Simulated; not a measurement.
# Re8Lu4, PBE: a self-consistent calculation at fixed positions

Program: an electronic-structure code (development build), plane waves with its own PAW datasets. The cell is a known structure type with other elements put in, at an estimated volume. It was generated, and needn't be a real material.

## Input

Lengths are in Å, energies in eV and positions fractional. Keys for the starting density, mixing and convergence are left out.

```yaml
crystal:
  lattice:
    - [5.509252, 0.0, 0.0]
    - [-2.754626, 4.771152, 0.0]
    - [0.0, 0.0, 8.980363]
  atoms:
    - { symbol: Re, position: [0.0, 0.0, 0.0] }
    - { symbol: Re, position: [0.0, 0.0, 0.5] }
    - { symbol: Lu, position: [0.3333, 0.6667, 0.063] }
    - { symbol: Lu, position: [0.6666, 0.3333, 0.563] }
    - { symbol: Lu, position: [0.3333, 0.6667, 0.437] }
    - { symbol: Lu, position: [0.6667, 0.3334, 0.937] }
    - { symbol: Re, position: [0.833, 0.666, 0.25] }
    - { symbol: Re, position: [0.167, 0.833, 0.75] }
    - { symbol: Re, position: [0.334, 0.167, 0.25] }
    - { symbol: Re, position: [0.167, 0.334, 0.75] }
    - { symbol: Re, position: [0.833, 0.167, 0.25] }
    - { symbol: Re, position: [0.666, 0.833, 0.75] }
kpoints:
  mp_grid: { grid: [4, 4, 2], shift: [0.0, 0.0, 0.5] }
magnetization:
  spin_polarized: false
scf:
  occupations: { method: methfessel_paxton, width: 0.059 }
  lower_state_search: "off"
hamiltonian:
  pseudopotentials: { kind: paw }
  xc: pbe
basis:
  ecutwfc: 420
```

## Result

- Free energy: -145876.8324 eV per cell, -12156.4027 eV per atom (its zero depends on the PAW datasets)
- Energy extrapolated to zero smearing: -145876.8313 eV per cell
- Valence electrons: 220
- k-points at the start of the run: 10
- Spin: not polarised

Electrons near each atom are the smooth valence density's integral over a sphere (radii in Å: Re 1.40, Lu 1.40). The spheres may overlap, only waves up to 11 Å⁻¹ are summed, and the values aren't ionic charges.

| Atom | Electrons |
|---|---|
| Re 1 | 13.59 |
| Re 2 | 13.59 |
| Lu 3 | 22.90 |
| Lu 4 | 22.90 |
| Lu 5 | 22.90 |
| Lu 6 | 22.90 |
| Re 7 | 13.60 |
| Re 8 | 13.60 |
| Re 9 | 13.60 |
| Re 10 | 13.60 |
| Re 11 | 13.60 |
| Re 12 | 13.60 |

Long-wave Fourier components of the smooth valence density, as its integral over the cell times exp(-iG·r), in electrons:

| h k l | d, Å | Re | Im |
|---|---|---|---|
| 1 -1 0 | 4.771 | -7.41 | -0.01 |
| 0 1 0 | 4.771 | -7.40 | 0.01 |
| 1 0 0 | 4.771 | -7.40 | -0.01 |
| 0 0 2 | 4.490 | 12.9 | 0.00 |
| 1 -1 1 | 4.213 | 8.04 | 0.01 |
| 1 -1 -1 | 4.213 | -8.04 | -0.01 |
| 0 1 1 | 4.213 | 8.03 | 0.00 |
| 0 1 -1 | 4.213 | -8.05 | 0.01 |
| 1 0 1 | 4.213 | -8.03 | 0.00 |
| 1 0 -1 | 4.213 | 8.05 | 0.01 |
| 1 -1 2 | 3.270 | -16.2 | -0.01 |
| 1 -1 -2 | 3.270 | -16.2 | -0.01 |
| 0 1 2 | 3.270 | -16.2 | 0.00 |
| 0 1 -2 | 3.270 | -16.2 | 0.01 |

This state isn't known to be the ground state.
